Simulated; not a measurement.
# Se6Zr2, PBE: a self-consistent calculation at fixed positions

Program: an electronic-structure code (development build), plane waves with its own PAW datasets. The cell is a slab in vacuum. It was generated, and needn't be a real material.

## Input

Lengths are in Å, energies in eV and positions fractional. Keys for the starting density, mixing and convergence are left out.

```yaml
crystal:
  lattice:
    - [9.460199, 0.0, 0.0]
    - [-0.682486, 6.462824, 0.0]
    - [0.0, 0.0, 20.77154215]
  atoms:
    - { symbol: Se, position: [0.535417, 0.416058, 0.55478693] }
    - { symbol: Se, position: [0.400811, 0.949354, 0.55239344] }
    - { symbol: Zr, position: [0.631089, 0.120804, 0.49481283] }
    - { symbol: Zr, position: [0.341206, 0.593908, 0.47245697] }
    - { symbol: Se, position: [0.157245, 0.260405, 0.52159361] }
    - { symbol: Se, position: [0.813566, 0.460474, 0.44793405] }
    - { symbol: Se, position: [0.149175, 0.862197, 0.44521307] }
    - { symbol: Se, position: [0.824878, 0.854431, 0.54526862] }
kpoints:
  mp_grid: { grid: [2, 3, 1], shift: [0.0, 0.5, 0.0] }
magnetization:
  spin_polarized: false
scf:
  occupations: { method: fermi_dirac }
hamiltonian:
  pseudopotentials: { kind: paw }
  xc: pbe
basis:
  ecutwfc: 420
efield:
  axis: 3
  dipole_correction: true
  amplitude: -0.206
```

## Result

- Free energy: -41180.9625 eV per cell, -5147.6203 eV per atom (its zero depends on the PAW datasets)
- Energy extrapolated to zero smearing: -41180.7777 eV per cell
- Valence electrons: 120
- k-points at the start of the run: 4
- Spin: not polarised

Electrons near each atom are the smooth valence density's integral over a sphere (radii in Å: Se 1.40, Zr 1.40). The spheres may overlap, only waves up to 11 Å⁻¹ are summed, and the values aren't ionic charges.

| Atom | Electrons |
|---|---|
| Se 1 | 14.93 |
| Se 2 | 14.87 |
| Zr 3 | 9.87 |
| Zr 4 | 9.75 |
| Se 5 | 14.66 |
| Se 6 | 14.67 |
| Se 7 | 14.73 |
| Se 8 | 14.66 |

Long-wave Fourier components of the smooth valence density, as its integral over the cell times exp(-iG·r), in electrons:

| h k l | d, Å | Re | Im |
|---|---|---|---|
| 0 0 1 | 20.771 | -114 | 4.40 |
| 0 0 2 | 10.386 | 97.5 | -8.29 |
| 1 0 0 | 9.408 | -9.96 | -4.00 |
| 1 0 1 | 8.570 | 8.14 | -5.75 |
| 1 0 -1 | 8.570 | 10.6 | 13.8 |
| 1 0 2 | 6.973 | -5.55 | 13.6 |
| 1 0 -2 | 6.973 | -10.0 | -21.8 |
| 0 0 3 | 6.924 | -73.5 | 11.3 |
| 0 1 0 | 6.463 | 3.44 | 0.50 |
| 0 1 1 | 6.171 | -0.38 | 5.22 |
| 0 1 -1 | 6.171 | -6.36 | -4.84 |
| 1 -1 0 | 5.609 | 0.74 | -18.1 |
| 1 0 3 | 5.576 | 2.73 | -18.3 |
| 1 0 -3 | 5.576 | 8.29 | 26.5 |

This state isn't known to be the ground state.
